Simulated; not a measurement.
# Bi2YIO4, PBE: a self-consistent calculation at fixed positions

Program: an electronic-structure code (development build), plane waves with its own PAW datasets. The cell matches entry 1526549 of the Crystallography Open Database, at 0.981 times its volume per atom.

## Input

Lengths are in Å, energies in eV and positions fractional. Keys for the starting density, mixing and convergence are left out.

```yaml
crystal:
  lattice:
    - [3.873165, 0.0, 0.0]
    - [0.0, 3.873165, 0.0]
    - [0.0, 0.0, 9.491873]
  atoms:
    - { symbol: Bi, position: [0.5, 0.5, 0.7414] }
    - { symbol: Bi, position: [0.5, 0.5, 0.2586] }
    - { symbol: "Y", position: [0.0, 0.0, 0.0] }
    - { symbol: I, position: [0.0, 0.0, 0.5] }
    - { symbol: O, position: [0.5, 0.0, 0.858] }
    - { symbol: O, position: [0.0, 0.5, 0.858] }
    - { symbol: O, position: [0.5, 0.0, 0.142] }
    - { symbol: O, position: [0.0, 0.5, 0.142] }
kpoints:
  mp_grid: { grid: [5, 5, 2], shift: [0.5, 0.5, 0.0] }
magnetization:
  spin_polarized: false
scf:
  occupations: { method: fermi_dirac }
  lower_state_search: "off"
hamiltonian:
  pseudopotentials: { kind: paw }
  xc: pbe
basis:
  ecutwfc: 420
```

## Result

- Free energy: -38429.6914 eV per cell, -4803.7114 eV per atom (its zero depends on the PAW datasets)
- Energy extrapolated to zero smearing: -38429.6914 eV per cell
- Valence electrons: 82
- k-points at the start of the run: 12
- Spin: not polarised

Electrons near each atom are the smooth valence density's integral over a sphere (radii in Å: Bi 1.40, Y 1.40, I 1.40, O 0.95). The spheres may overlap, only waves up to 11 Å⁻¹ are summed, and the values aren't ionic charges.

| Atom | Electrons |
|---|---|
| Bi 1 | 12.76 |
| Bi 2 | 12.76 |
| Y 3 | 8.97 |
| I 4 | 15.14 |
| O 5 | 5.71 |
| O 6 | 5.71 |
| O 7 | 5.71 |
| O 8 | 5.71 |

Long-wave Fourier components of the smooth valence density, as the integral over the cell of the density times exp(-iG·r), in electrons:

| h k l | d, Å | Re | Im |
|---|---|---|---|
| 0 0 1 | 9.492 | 7.19 | 0.00 |
| 0 0 2 | 4.746 | -5.34 | 0.00 |
| 0 1 0 | 3.873 | -0.52 | 0.00 |
| 1 0 0 | 3.873 | -0.52 | 0.00 |
| 0 1 1 | 3.586 | -4.18 | 0.00 |
| 0 1 -1 | 3.586 | -4.18 | 0.00 |
| 1 0 1 | 3.586 | -4.18 | 0.00 |
| 1 0 -1 | 3.586 | -4.18 | 0.00 |
| 0 0 3 | 3.164 | -19.0 | 0.00 |
| 0 1 2 | 3.001 | 31.0 | 0.00 |
| 0 1 -2 | 3.001 | 31.0 | 0.00 |
| 1 0 2 | 3.001 | 31.0 | 0.00 |
| 1 0 -2 | 3.001 | 31.0 | 0.00 |
| 1 1 0 | 2.739 | 11.2 | 0.00 |

This state isn't known to be the ground state.
